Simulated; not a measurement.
# Sr2Ti2I2, r2SCAN with spin-orbit coupling: a self-consistent calculation at fixed positions

Program: an electronic-structure code (development build), plane waves with its own PAW datasets. The cell is a known structure type with other elements put in, then strained and with its atoms displaced. It was generated, and needn't be a real material.

## Input

Lengths are in Å, energies in eV and positions fractional. Keys for the starting density, mixing and convergence are left out.

```yaml
crystal:
  lattice:
    - [4.546051, 0.002139, -0.013449]
    - [0.002139, 4.554202, 0.003539]
    - [-0.025999, 0.006841, 8.729991]
  atoms:
    - { symbol: Sr, position: [0.028681, 0.505381, 0.206041] }
    - { symbol: Sr, position: [0.467262, 0.987094, 0.799314] }
    - { symbol: Ti, position: [0.01798, 0.016043, 0.000841] }
    - { symbol: Ti, position: [0.476399, 0.523807, 0.990692] }
    - { symbol: I, position: [0.953657, 0.515272, 0.683126] }
    - { symbol: I, position: [0.486647, 0.988103, 0.284971] }
kpoints:
  mp_grid: { grid: [4, 4, 2], shift: [0.5, 0.5, 0.5] }
magnetization:
  noncollinear: true
  spin_orbit: true
scf:
  occupations: { method: gaussian, width: 0.1176 }
hamiltonian:
  pseudopotentials: { kind: paw_fr }
  xc: r2scan
total_charge: -1
basis:
  ecutwfc: 500
```

## Result

- Free energy: -27127.1128 eV per cell, -4521.1855 eV per atom (its zero depends on the PAW datasets)
- Energy extrapolated to zero smearing: -27127.0670 eV per cell
- Valence electrons: 79
- k-points at the start of the run: 16
- Spin: spinor wavefunctions, with every site's spin moment under 0.01 μB

Electrons near each atom are the smooth valence density's integral over a sphere (radii in Å: Sr 1.40, Ti 1.40, I 1.40). The spheres may overlap, only waves up to 11 Å⁻¹ are summed, and the values aren't ionic charges.

| Atom | Electrons |
|---|---|
| Sr 1 | 8.34 |
| Sr 2 | 8.38 |
| Ti 3 | 10.94 |
| Ti 4 | 10.95 |
| I 5 | 15.16 |
| I 6 | 15.19 |

Long-wave Fourier components of the smooth valence density, as its integral over the cell times exp(-iG·r), in electrons:

| h k l | d, Å | Re | Im |
|---|---|---|---|
| 0 0 1 | 8.730 | 17.7 | -0.47 |
| 0 1 0 | 4.554 | 0.00 | 3.54 |
| 1 0 0 | 4.546 | -0.39 | -2.41 |
| 0 0 2 | 4.365 | -12.6 | -2.79 |
| 1 0 -1 | 4.042 | 1.80 | -15.2 |
| 0 1 1 | 4.040 | 2.04 | -12.3 |
| 0 1 -1 | 4.035 | 3.17 | 12.2 |
| 1 0 1 | 4.022 | -6.35 | 6.55 |
| 1 1 0 | 3.219 | -15.6 | -5.75 |
| 1 -1 0 | 3.216 | -15.6 | -1.90 |
| 1 0 -2 | 3.158 | -0.28 | 16.7 |
| 0 1 2 | 3.154 | -2.13 | 15.3 |
| 0 1 -2 | 3.149 | -2.33 | -18.3 |
| 1 0 2 | 3.139 | 5.60 | -19.9 |

A later search on this cell and these settings reached a lower state, so the state above isn't the ground state.
